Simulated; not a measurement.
# Rh4S8Mg2, a composed functional: a self-consistent calculation at fixed positions

Program: an electronic-structure code (development build), plane waves with its own PAW datasets. The cell is a known structure type with other elements put in, then strained and with its atoms displaced. It was generated, and needn't be a real material.

## Input

Lengths are in Å, energies in eV and positions fractional. Keys for the starting density, mixing and convergence are left out.

```yaml
crystal:
  lattice:
    - [-0.003759, 5.094102, 5.09354]
    - [5.089369, -0.003249, 5.093031]
    - [5.093502, 5.097726, -0.007383]
  atoms:
    - { symbol: Rh, position: [0.601231, 0.612735, 0.671657] }
    - { symbol: Rh, position: [0.103163, 0.609486, 0.610936] }
    - { symbol: Rh, position: [0.603066, 0.651354, 0.136016] }
    - { symbol: Rh, position: [0.598019, 0.11442, 0.643554] }
    - { symbol: S, position: [0.402756, 0.392162, 0.377019] }
    - { symbol: S, position: [0.408745, 0.864187, 0.851643] }
    - { symbol: S, position: [0.407757, 0.355523, 0.844711] }
    - { symbol: S, position: [0.856956, 0.383362, 0.893393] }
    - { symbol: S, position: [0.81164, 0.393391, 0.362641] }
    - { symbol: S, position: [0.856175, 0.857451, 0.859585] }
    - { symbol: S, position: [0.3712, 0.858635, 0.378416] }
    - { symbol: S, position: [0.8611, 0.853526, 0.377925] }
    - { symbol: Mg, position: [0.991097, 0.957307, 0.033623] }
    - { symbol: Mg, position: [0.243546, 0.232451, 0.278158] }
kpoints:
  mp_grid: { grid: [3, 3, 3], shift: [0.5, 0.5, 0.5] }
magnetization:
  spin_polarized: false
scf:
  occupations: { method: fermi_dirac }
  lower_state_search: "off"
hamiltonian:
  pseudopotentials: { kind: paw }
  xc:
    exchange: { pbe: { weight: 1.0, kappa: 1.042, mu: 0.2314 } }
    correlation: pbe
basis:
  ecutwfc: 420
```

## Result

- Free energy: -36769.4816 eV per cell, -2626.3915 eV per atom (its zero depends on the PAW datasets)
- Energy extrapolated to zero smearing: -36769.4520 eV per cell
- Valence electrons: 136
- k-points at the start of the run: 14
- Spin: not polarised

Electrons near each atom are the smooth valence density's integral over a sphere (radii in Å: Rh 1.40, S 1.32, Mg 1.40). The spheres may overlap, only waves up to 11 Å⁻¹ are summed, and the values aren't ionic charges.

| Atom | Electrons |
|---|---|
| Rh 1 | 16.30 |
| Rh 2 | 16.16 |
| Rh 3 | 16.54 |
| Rh 4 | 16.46 |
| S 5 | 5.51 |
| S 6 | 5.64 |
| S 7 | 5.43 |
| S 8 | 5.33 |
| S 9 | 5.42 |
| S 10 | 5.43 |
| S 11 | 5.44 |
| S 12 | 5.49 |
| Mg 13 | 9.49 |
| Mg 14 | 9.16 |

Long-wave Fourier components of the smooth valence density, as its integral over the cell times exp(-iG·r), in electrons:

| h k l | d, Å | Re | Im |
|---|---|---|---|
| 0 0 1 | 5.890 | -12.0 | 13.4 |
| 1 0 0 | 5.885 | -19.4 | 13.4 |
| 0 1 0 | 5.884 | -12.7 | 17.0 |
| 1 1 1 | 5.879 | -10.5 | -18.6 |
| 1 0 1 | 5.098 | -3.57 | -0.07 |
| 1 1 0 | 5.097 | -3.12 | 0.90 |
| 0 1 1 | 5.093 | 4.01 | 1.19 |
| 0 1 -1 | 3.607 | 13.5 | 7.09 |
| 1 0 -1 | 3.606 | 13.7 | 10.8 |
| 1 1 2 | 3.603 | 15.2 | 8.59 |
| 1 -1 0 | 3.603 | 14.9 | -1.86 |
| 2 1 1 | 3.602 | 17.3 | -1.36 |
| 1 2 1 | 3.600 | 13.5 | 5.45 |
| 1 1 -1 | 3.076 | 24.0 | -18.0 |

This state isn't known to be the ground state.
